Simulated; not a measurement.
# CuHg2Ti, a composed functional: a self-consistent calculation at fixed positions

Program: an electronic-structure code (development build), plane waves with its own PAW datasets. The cell is strained, with displaced atoms. It was generated, and needn't be a real material.

## Input

Lengths are in Å, energies in eV and positions fractional. Keys for the starting density, mixing and convergence are left out.

```yaml
crystal:
  lattice:
    - [-0.044011, 3.091303, 3.064052]
    - [3.102761, -0.03073, 3.050771]
    - [3.129279, 3.10454, -0.057248]
  atoms:
    - { symbol: Cu, position: [0.406733, 0.50515, 0.522943], spin: 1.0 }
    - { symbol: Hg, position: [0.678637, 0.70898, 0.763051], spin: 0.0 }
    - { symbol: Hg, position: [0.986843, 0.000726, 0.001896], spin: 0.0 }
    - { symbol: Ti, position: [0.228805, 0.257376, 0.239621], spin: 1.0 }
kpoints:
  mp_grid: { grid: [3, 3, 3], shift: [0, 0, 0] }
magnetization:
  spin_polarized: true
scf:
  occupations: { method: fermi_dirac }
hamiltonian:
  pseudopotentials: { kind: paw }
  xc:
    exchange: pbe
    correlation: pbe
    exx: { coeff: 0.323, omega: 0.172 }
basis:
  ecutwfc: 420
```

## Result

The hybrid ran on the mesh above. Its free energy and density were then corrected to a 5×5×5 mesh, by adding the change that a PBE run showed between the two meshes.

- Free energy: -36756.6032 eV per cell, -9189.1508 eV per atom (its zero depends on the PAW datasets)
- Valence electrons: 71
- k-points at the start of the run: 14
- Spin: collinear
- Total spin moment of the cell: about 0.6 μB

Electrons near each atom are the smooth valence density's integral over a sphere (radii in Å: Cu 1.40, Hg 1.40, Ti 1.40). The spheres may overlap, only waves up to 11 Å⁻¹ are summed, and the values aren't ionic charges. The spin moments are the program's own, from other spheres that don't overlap.

| Atom | Electrons | Spin moment, μB |
|---|---|---|
| Cu 1 | 18.86 | 0.00 |
| Hg 2 | 19.03 | 0.00 |
| Hg 3 | 19.14 | 0.00 |
| Ti 4 | 10.98 | 0.51 |

Long-wave Fourier components of the smooth valence density, as its integral over the cell times exp(-iG·r), in electrons:

| h k l | d, Å | Re | Im |
|---|---|---|---|
| 0 0 1 | 3.631 | 0.45 | 8.09 |
| 1 0 0 | 3.610 | -4.01 | -2.85 |
| 0 1 0 | 3.590 | -5.51 | 5.98 |
| 1 1 1 | 3.543 | 6.77 | -8.69 |
| 0 1 1 | 3.137 | 7.41 | -5.25 |
| 1 0 1 | 3.113 | 6.99 | 1.21 |
| 1 1 0 | 3.085 | 8.26 | -0.09 |
| 1 0 -1 | 2.225 | 31.5 | 14.0 |
| 1 -1 0 | 2.216 | 33.2 | 10.6 |
| 0 1 -1 | 2.207 | 35.0 | 3.81 |
| 1 1 2 | 2.203 | 33.6 | 9.44 |
| 2 1 1 | 2.176 | 24.5 | 20.7 |
| 1 2 1 | 2.175 | 30.8 | 12.3 |
| 1 -1 -1 | 1.900 | 0.52 | -9.20 |

This state isn't known to be the ground state.
